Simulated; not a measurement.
# Rb2NaCrF6, r2SCAN: a self-consistent calculation at fixed positions

Program: an electronic-structure code (development build), plane waves with its own PAW datasets. The cell is a slab in vacuum. It was generated, and needn't be a real material.

## Input

Lengths are in Å, energies in eV and positions fractional. Keys for the starting density, mixing and convergence are left out.

```yaml
crystal:
  lattice:
    - [6.198169, 0.0, 0.0]
    - [2.804303, -5.064914, 0.0]
    - [0.0, 0.0, 17.520973]
  atoms:
    - { symbol: Rb, position: [0.59829, 0.533657, 0.248747] }
    - { symbol: Rb, position: [0.878131, 0.859406, 0.118432] }
    - { symbol: Na, position: [0.500702, 0.573374, 0.038974] }
    - { symbol: Cr, position: [0.270698, 0.202296, 0.16752] }
    - { symbol: F, position: [0.394291, 0.391239, 0.107583] }
    - { symbol: F, position: [0.591373, 0.002164, 0.235822] }
    - { symbol: F, position: [0.120492, 0.043676, 0.236198] }
    - { symbol: F, position: [0.937252, 0.386235, 0.119634] }
    - { symbol: F, position: [0.088589, 0.523184, 0.23537] }
    - { symbol: F, position: [0.412846, 0.889886, 0.111418] }
kpoints:
  mp_grid: { grid: [4, 4, 1], shift: [0.5, 0.0, 0.0] }
magnetization:
  spin_polarized: false
scf:
  occupations: { method: fermi_dirac }
  lower_state_search: "off"
hamiltonian:
  pseudopotentials: { kind: paw }
  xc: r2scan
basis:
  ecutwfc: 500
```

## Result

- Free energy: -16293.4399 eV per cell, -1629.3440 eV per atom (its zero depends on the PAW datasets)
- Energy extrapolated to zero smearing: -16293.2299 eV per cell
- Valence electrons: 83
- k-points at the start of the run: 8
- Spin: not polarised

Electrons near each atom are the smooth valence density's integral over a sphere (radii in Å: Rb 1.40, Na 1.40, Cr 1.40, F 0.96). The spheres may overlap, only waves up to 11 Å⁻¹ are summed, and the values aren't ionic charges.

| Atom | Electrons |
|---|---|
| Rb 1 | 7.46 |
| Rb 2 | 7.50 |
| Na 3 | 8.59 |
| Cr 4 | 13.77 |
| F 5 | 6.78 |
| F 6 | 6.69 |
| F 7 | 6.68 |
| F 8 | 6.72 |
| F 9 | 6.69 |
| F 10 | 6.77 |

Long-wave Fourier components of the smooth valence density, as the integral over the cell of the density times exp(-iG·r), in electrons:

| h k l | d, Å | Re | Im |
|---|---|---|---|
| 0 0 1 | 17.521 | 39.4 | -63.5 |
| 0 0 2 | 8.761 | -24.1 | -47.5 |
| 0 0 3 | 5.840 | -26.6 | -1.32 |
| 1 0 0 | 5.423 | -9.70 | -12.6 |
| 1 0 1 | 5.180 | -18.8 | -3.45 |
| 1 0 -1 | 5.180 | 2.32 | -9.78 |
| 1 1 0 | 5.149 | -11.5 | -7.12 |
| 0 1 0 | 5.065 | -4.23 | -6.46 |
| 1 1 1 | 4.940 | -7.25 | 10.2 |
| 1 1 -1 | 4.940 | 2.03 | -17.2 |
| 0 1 1 | 4.866 | -12.9 | -2.60 |
| 0 1 -1 | 4.866 | 2.45 | -0.89 |
| 1 0 2 | 4.611 | -17.5 | 9.55 |
| 1 0 -2 | 4.611 | 3.82 | 1.37 |

This state isn't known to be the ground state. Spin polarisation was switched off, and a magnetic state may lie much lower.
